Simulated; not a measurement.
# PtMnSb, a composed functional: a self-consistent calculation at fixed positions

Program: an electronic-structure code (development build), plane waves with its own PAW datasets. The cell matches entry 1538786 of the Crystallography Open Database, at 1.004 times its volume per atom.

## Input

Lengths are in Å, energies in eV and positions fractional. Keys for the starting density, mixing and convergence are left out.

```yaml
crystal:
  lattice:
    - [0.0, 3.103729, 3.103729]
    - [3.103729, 0.0, 3.103729]
    - [3.103729, 3.103729, 0.0]
  atoms:
    - { symbol: Pt, position: [0.25, 0.25, 0.25] }
    - { symbol: Mn, position: [0.0, 0.0, 0.0], spin: 4.5 }
    - { symbol: Sb, position: [0.5, 0.5, 0.5] }
kpoints:
  mp_grid: { grid: [3, 3, 3], shift: [0, 0, 0] }
magnetization:
  spin_polarized: true
scf:
  occupations: { method: fermi_dirac, width: 0.0238 }
hamiltonian:
  pseudopotentials: { kind: paw }
  xc:
    exchange: hjs_pbesol
    correlation: pbesol
    exx: { coeff: 0.319, omega: 0.191 }
basis:
  ecutwfc: 420
```

## Result

The hybrid ran on the mesh above. Its free energy and density were then corrected to a 5×5×5 mesh, by adding the change that a PBEsol run showed between the two meshes.

- Free energy: -22753.4703 eV per cell, -7584.4901 eV per atom (its zero depends on the PAW datasets)
- Valence electrons: 48
- Spin: collinear
- Total spin moment of the cell: about 4.4 μB

Electrons near each atom are the smooth valence density's integral over a sphere (radii in Å: Pt 1.40, Mn 1.40, Sb 1.40). The spheres may overlap, only waves up to 11 Å⁻¹ are summed, and the values aren't ionic charges. The spin moments are the program's own, from other spheres that don't overlap.

| Atom | Electrons | Spin moment, μB |
|---|---|---|
| Pt 1 | 17.27 | 0.11 |
| Mn 2 | 14.06 | 4.39 |
| Sb 3 | 13.22 | -0.05 |

Long-wave Fourier components of the smooth valence density, as its integral over the cell times exp(-iG·r), in electrons:

| h k l | d, Å | Re | Im |
|---|---|---|---|
| 0 0 1 | 3.584 | 1.24 | -12.6 |
| 0 1 0 | 3.584 | 1.24 | -12.6 |
| 1 0 0 | 3.584 | 1.24 | -12.6 |
| 1 1 1 | 3.584 | 1.24 | 12.6 |
| 0 1 1 | 3.104 | 8.36 | -0.01 |
| 1 0 1 | 3.104 | 8.36 | -0.01 |
| 1 1 0 | 3.104 | 8.36 | 0.01 |
| 0 1 -1 | 2.195 | 22.1 | 0.00 |
| 1 0 -1 | 2.195 | 22.1 | 0.00 |
| 1 1 2 | 2.195 | 22.1 | 0.00 |
| 1 2 1 | 2.195 | 22.1 | 0.00 |
| 1 -1 0 | 2.195 | 22.1 | 0.00 |
| 2 1 1 | 2.195 | 22.1 | 0.00 |
| 0 1 2 | 1.872 | 1.66 | 5.53 |

This state isn't known to be the ground state.
